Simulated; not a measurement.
# F6FeNb, PBE: a self-consistent calculation at fixed positions

Program: an electronic-structure code (development build), plane waves with its own PAW datasets. The cell is strained, with displaced atoms. It was generated, and needn't be a real material.

## Input

Lengths are in Å, energies in eV and positions fractional. Keys for the starting density, mixing and convergence are left out.

```yaml
crystal:
  lattice:
    - [2.830458, 4.812034, -0.062255]
    - [-2.604878, 4.681795, -0.036589]
    - [-0.097629, -3.214494, 4.756931]
  atoms:
    - { symbol: F, position: [0.355493, 0.171477, 0.251925] }
    - { symbol: F, position: [0.746922, 0.362836, 0.280445] }
    - { symbol: F, position: [0.175765, 0.72172, 0.269169] }
    - { symbol: F, position: [0.630217, 0.836414, 0.744282] }
    - { symbol: F, position: [0.266645, 0.647937, 0.748861] }
    - { symbol: F, position: [0.825704, 0.246119, 0.733692] }
    - { symbol: Fe, position: [0.993852, 0.993824, 0.996404], spin: 4, spin_axis: [1.0, 0.0, 0.0] }
    - { symbol: Nb, position: [0.505663, 0.49896, 0.49836], spin: 1, spin_axis: [-0.5, 0.86602, 0.0] }
kpoints:
  mp_grid: { grid: [4, 4, 4], shift: [0.0, 0.5, 0.5] }
magnetization:
  noncollinear: true
  spin_orbit: false
scf:
  occupations: { method: fermi_dirac }
hamiltonian:
  pseudopotentials: { kind: paw }
  xc: pbe
basis:
  ecutwfc: 420
```

## Result

- Free energy: -13886.7727 eV per cell, -1735.8466 eV per atom (its zero depends on the PAW datasets)
- Energy extrapolated to zero smearing: -13886.6911 eV per cell
- Valence electrons: 71
- k-points at the start of the run: 32
- Spin: spinor wavefunctions
- Total spin moment of the cell: about (3.0, 0.0, 0.0) μB

Electrons near each atom are the smooth valence density's integral over a sphere (radii in Å: F 0.96, Fe 1.40, Nb 1.40). The spheres may overlap, only waves up to 11 Å⁻¹ are summed, and the values aren't ionic charges. The spin moments are the program's own, under a smooth weight round each atom that overlaps its neighbours', so an atom can show some of a neighbour's spin and they needn't add up to the total.

| Atom | Electrons | Spin moment (x, y, z), μB |
|---|---|---|
| F 1 | 6.75 | 0.04, 0.00, 0.00 |
| F 2 | 6.74 | 0.02, 0.00, 0.00 |
| F 3 | 6.78 | 0.03, 0.00, 0.00 |
| F 4 | 6.77 | 0.05, 0.00, 0.00 |
| F 5 | 6.72 | 0.07, 0.00, 0.00 |
| F 6 | 6.76 | 0.08, 0.00, 0.00 |
| Fe 7 | 15.11 | 3.24, 0.01, 0.00 |
| Nb 8 | 12.31 | -0.43, 0.00, 0.00 |

Long-wave Fourier components of the smooth valence density, as its integral over the cell times exp(-iG·r), in electrons:

| h k l | d, Å | Re | Im |
|---|---|---|---|
| 0 0 1 | 4.723 | 1.17 | 0.38 |
| 1 0 0 | 4.532 | 0.96 | 0.44 |
| 1 1 -1 | 4.525 | 0.66 | 0.28 |
| 0 1 0 | 4.388 | 1.64 | 0.46 |
| 1 0 -1 | 4.015 | 28.8 | -0.44 |
| 1 1 0 | 3.904 | 29.3 | 0.75 |
| 0 1 -1 | 3.874 | 29.6 | -0.91 |
| 1 1 -2 | 2.866 | 10.6 | -1.95 |
| 1 0 1 | 2.828 | 9.94 | -1.20 |
| 0 1 1 | 2.807 | 10.8 | 2.81 |
| 2 1 -1 | 2.790 | 5.30 | 0.90 |
| 1 -1 0 | 2.715 | 3.09 | 1.08 |
| 1 2 -1 | 2.677 | 3.24 | -0.66 |
| 1 0 -2 | 2.462 | 7.02 | 0.65 |

This state isn't known to be the ground state.
